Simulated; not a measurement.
# Pr2Co2AlC, r2SCAN: a self-consistent calculation at fixed positions

Program: an electronic-structure code (development build), plane waves with its own PAW datasets. The cell is strained, with displaced atoms. It was generated, and needn't be a real material.

## Input

Lengths are in Å, energies in eV and positions fractional. Keys for the starting density, mixing and convergence are left out.

```yaml
crystal:
  lattice:
    - [-2.085089, 2.953426, 4.349817]
    - [4.208386, 0.051386, -0.017693]
    - [2.161194, 3.092728, -4.410607]
  atoms:
    - { symbol: Pr, position: [0.187298, 0.694895, 0.796312] }
    - { symbol: Pr, position: [0.817672, 0.298778, 0.192946] }
    - { symbol: Co, position: [0.296966, 0.998119, 0.307468] }
    - { symbol: Co, position: [0.711899, 0.974953, 0.711077] }
    - { symbol: Al, position: [0.511156, 0.509512, 0.510697] }
    - { symbol: C, position: [0.982776, 0.974321, 0.001505] }
kpoints:
  mp_grid: { grid: [4, 5, 4], shift: [0.5, 0.0, 0.0] }
magnetization:
  spin_polarized: false
scf:
  occupations: { method: cold, width: 0.1025 }
hamiltonian:
  pseudopotentials: { kind: paw }
  xc: r2scan
basis:
  ecutwfc: 500
```

## Result

- Free energy: -24951.1586 eV per cell, -4158.5264 eV per atom (its zero depends on the PAW datasets)
- Energy extrapolated to zero smearing: -24951.1424 eV per cell
- Valence electrons: 67
- k-points at the start of the run: 40
- Spin: not polarised

Electrons near each atom are the smooth valence density's integral over a sphere (radii in Å: Pr 1.40, Co 1.39, Al 1.40, C 1.06). The spheres may overlap, only waves up to 11 Å⁻¹ are summed, and the values aren't ionic charges.

| Atom | Electrons |
|---|---|
| Pr 1 | 10.38 |
| Pr 2 | 10.42 |
| Co 3 | 17.08 |
| Co 4 | 17.42 |
| Al 5 | 2.30 |
| C 6 | 3.97 |

Long-wave Fourier components of the smooth valence density, as its integral over the cell times exp(-iG·r), in electrons:

| h k l | d, Å | Re | Im |
|---|---|---|---|
| 0 0 1 | 5.018 | -1.58 | 0.82 |
| 1 0 0 | 4.926 | 0.88 | 0.60 |
| 1 0 -1 | 4.371 | 21.6 | 1.90 |
| 1 -1 -1 | 3.803 | 23.8 | -1.32 |
| 0 1 0 | 3.779 | 24.9 | 2.82 |
| 0 1 1 | 3.494 | -19.9 | -0.70 |
| 1 -1 0 | 3.414 | -14.8 | 0.91 |
| 1 0 1 | 3.022 | -7.12 | 2.19 |
| 1 -1 -2 | 2.754 | 0.05 | -0.81 |
| 1 1 0 | 2.705 | 1.43 | 0.10 |
| 0 1 -1 | 2.696 | 4.47 | -0.53 |
| 2 -1 -1 | 2.684 | 5.02 | -0.09 |
| 1 0 -2 | 2.645 | -13.9 | 0.23 |
| 2 0 -1 | 2.604 | -11.6 | 0.94 |

This state isn't known to be the ground state.
